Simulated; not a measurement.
# Se2Hg3Br2O6, r2SCAN: a self-consistent calculation at fixed positions

Program: an electronic-structure code (development build), plane waves with its own PAW datasets. The cell is a known structure type with other elements put in, at an estimated volume. It was generated, and needn't be a real material.

## Input

Lengths are in Å, energies in eV and positions fractional. Keys for the starting density, mixing and convergence are left out.

```yaml
crystal:
  lattice:
    - [4.774079, 3.32213, 0.0]
    - [4.774079, -3.32213, 0.0]
    - [2.803108, 0.0, -7.603052]
  atoms:
    - { symbol: Se, position: [0.84244, 0.84244, 0.73715] }
    - { symbol: Se, position: [0.15756, 0.15756, 0.26285] }
    - { symbol: Hg, position: [0.0, 0.0, 0.0] }
    - { symbol: Hg, position: [0.43034, 0.43034, 0.82039] }
    - { symbol: Hg, position: [0.56966, 0.56966, 0.17961] }
    - { symbol: Br, position: [0.28908, 0.28908, 0.62983] }
    - { symbol: Br, position: [0.71092, 0.71092, 0.37017] }
    - { symbol: O, position: [0.72895, 0.11095, 0.8494] }
    - { symbol: O, position: [0.88905, 0.27105, 0.1506] }
    - { symbol: O, position: [0.27105, 0.88905, 0.1506] }
    - { symbol: O, position: [0.11095, 0.72895, 0.8494] }
    - { symbol: O, position: [0.3508, 0.3508, 0.1343] }
    - { symbol: O, position: [0.6492, 0.6492, 0.8657] }
kpoints:
  mp_grid: { grid: [4, 4, 3], shift: [0.5, 0.5, 0.0] }
magnetization:
  spin_polarized: false
scf:
  occupations: { method: cold, width: 0.1004 }
  lower_state_search: "off"
hamiltonian:
  pseudopotentials: { kind: paw }
  xc: r2scan
basis:
  ecutwfc: 500
```

## Result

- Free energy: -61425.6172 eV per cell, -4725.0475 eV per atom (its zero depends on the PAW datasets)
- Energy extrapolated to zero smearing: -61425.6172 eV per cell
- Valence electrons: 142
- k-points at the start of the run: 16
- Spin: not polarised

Electrons near each atom are the smooth valence density's integral over a sphere (radii in Å: Se 1.40, Hg 1.40, Br 1.40, O 0.95). The spheres may overlap, only waves up to 11 Å⁻¹ are summed, and the values aren't ionic charges.

| Atom | Electrons |
|---|---|
| Se 1 | 15.68 |
| Se 2 | 15.68 |
| Hg 3 | 18.87 |
| Hg 4 | 18.83 |
| Hg 5 | 18.83 |
| Br 6 | 6.22 |
| Br 7 | 6.22 |
| O 8 | 5.74 |
| O 9 | 5.74 |
| O 10 | 5.74 |
| O 11 | 5.74 |
| O 12 | 5.68 |
| O 13 | 5.68 |

Long-wave Fourier components of the smooth valence density, as its integral over the cell times exp(-iG·r), in electrons:

| h k l | d, Å | Re | Im |
|---|---|---|---|
| 0 0 1 | 7.603 | 44.3 | 0.00 |
| 0 1 0 | 5.337 | -0.93 | 0.00 |
| 1 0 0 | 5.337 | -0.93 | 0.00 |
| 0 1 1 | 4.865 | -7.87 | 0.00 |
| 1 0 1 | 4.865 | -7.87 | 0.00 |
| 1 1 1 | 4.621 | -20.2 | 0.00 |
| 1 1 0 | 4.479 | 25.5 | 0.00 |
| 0 1 -1 | 3.998 | 15.4 | 0.00 |
| 1 0 -1 | 3.998 | 15.4 | 0.00 |
| 0 0 2 | 3.801 | -35.7 | 0.00 |
| 1 1 2 | 3.571 | -6.88 | 0.00 |
| 0 1 2 | 3.450 | 10.4 | 0.00 |
| 1 0 2 | 3.450 | 10.4 | 0.00 |
| 1 1 -1 | 3.381 | 78.2 | 0.00 |

This state isn't known to be the ground state.
